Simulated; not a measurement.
# W2Fe2O8, PBE +U: a self-consistent calculation at fixed positions

Program: an electronic-structure code (development build), plane waves with its own PAW datasets. The cell matches entry 9000224 of the Crystallography Open Database, at 0.983 times its volume per atom.

## Input

Lengths are in Å, energies in eV and positions fractional. Keys for the starting density, mixing and convergence are left out.

```yaml
crystal:
  lattice:
    - [4.72310559, 0.0, 0.0]
    - [0.0, 5.68761347, 0.0]
    - [-0.01466649, 0.0, 4.94184007]
  atoms:
    - { symbol: W, position: [0.0, 0.1808, 0.25] }
    - { symbol: W, position: [0.0, 0.8192, 0.75] }
    - { symbol: Fe, position: [0.5, 0.3215, 0.75] }
    - { symbol: Fe, position: [0.5, 0.6785, 0.25] }
    - { symbol: O, position: [0.2158, 0.1068, 0.5833] }
    - { symbol: O, position: [0.7842, 0.1068, 0.9167] }
    - { symbol: O, position: [0.7842, 0.8932, 0.4167] }
    - { symbol: O, position: [0.2158, 0.8932, 0.0833] }
    - { symbol: O, position: [0.2623, 0.385, 0.0912] }
    - { symbol: O, position: [0.7377, 0.385, 0.4088] }
    - { symbol: O, position: [0.7377, 0.615, 0.9088] }
    - { symbol: O, position: [0.2623, 0.615, 0.5912] }
kpoints:
  mp_grid: { grid: [4, 3, 4], shift: [0.0, 0.5, 0.5] }
magnetization:
  spin_polarized: true
scf:
  occupations: { method: fermi_dirac }
hamiltonian:
  pseudopotentials: { kind: paw }
  xc: pbe
  hubbard:
    projectors: all-electron-ortho-atomic
    sites: [{ species: Fe, l: d, u: 4.07, j: 0.97 }]
basis:
  ecutwfc: 420
```

## Result

- Free energy: -34269.3471 eV per cell, -2855.7789 eV per atom (its zero depends on the PAW datasets)
- Energy extrapolated to zero smearing: -34269.3459 eV per cell
- Valence electrons: 108
- k-points at the start of the run: 24 (the crystal's symmetry wasn't imposed)
- Spin: collinear
- Total spin moment of the cell: about 0.0 μB

Electrons near each atom are the smooth valence density's integral over a sphere (radii in Å: W 1.40, Fe 1.40, O 0.95). The spheres may overlap, only waves up to 11 Å⁻¹ are summed, and the values aren't ionic charges. The spin moments are the program's own, from other spheres that don't overlap.

| Atom | Electrons | Spin moment, μB |
|---|---|---|
| W 1 | 13.10 | -0.01 |
| W 2 | 13.10 | 0.01 |
| Fe 3 | 15.64 | -3.28 |
| Fe 4 | 15.64 | 3.28 |
| O 5 | 5.78 | -0.02 |
| O 6 | 5.77 | -0.01 |
| O 7 | 5.77 | 0.01 |
| O 8 | 5.78 | 0.02 |
| O 9 | 5.73 | -0.01 |
| O 10 | 5.74 | 0.00 |
| O 11 | 5.74 | 0.00 |
| O 12 | 5.73 | 0.01 |

Long-wave Fourier components of the smooth valence density, as the integral over the cell of the density times exp(-iG·r), in electrons:

| h k l | d, Å | Re | Im |
|---|---|---|---|
| 0 1 0 | 5.688 | -2.20 | 0.00 |
| 1 0 0 | 4.723 | -3.79 | 0.01 |
| 0 1 1 | 3.730 | 5.77 | 0.00 |
| 0 1 -1 | 3.730 | -5.77 | 0.00 |
| 1 1 0 | 3.634 | 22.3 | 0.06 |
| 1 -1 0 | 3.634 | 22.3 | 0.06 |
| 1 1 -1 | 2.931 | 30.4 | -0.03 |
| 1 -1 -1 | 2.931 | -30.4 | 0.03 |
| 1 1 1 | 2.924 | -31.4 | 0.04 |
| 1 -1 1 | 2.924 | 31.4 | -0.04 |
| 0 2 0 | 2.844 | -16.3 | 0.00 |
| 0 0 2 | 2.471 | -17.1 | -0.01 |
| 0 2 1 | 2.465 | -8.46 | 0.00 |
| 0 2 -1 | 2.465 | 8.46 | 0.00 |

This state isn't known to be the ground state.
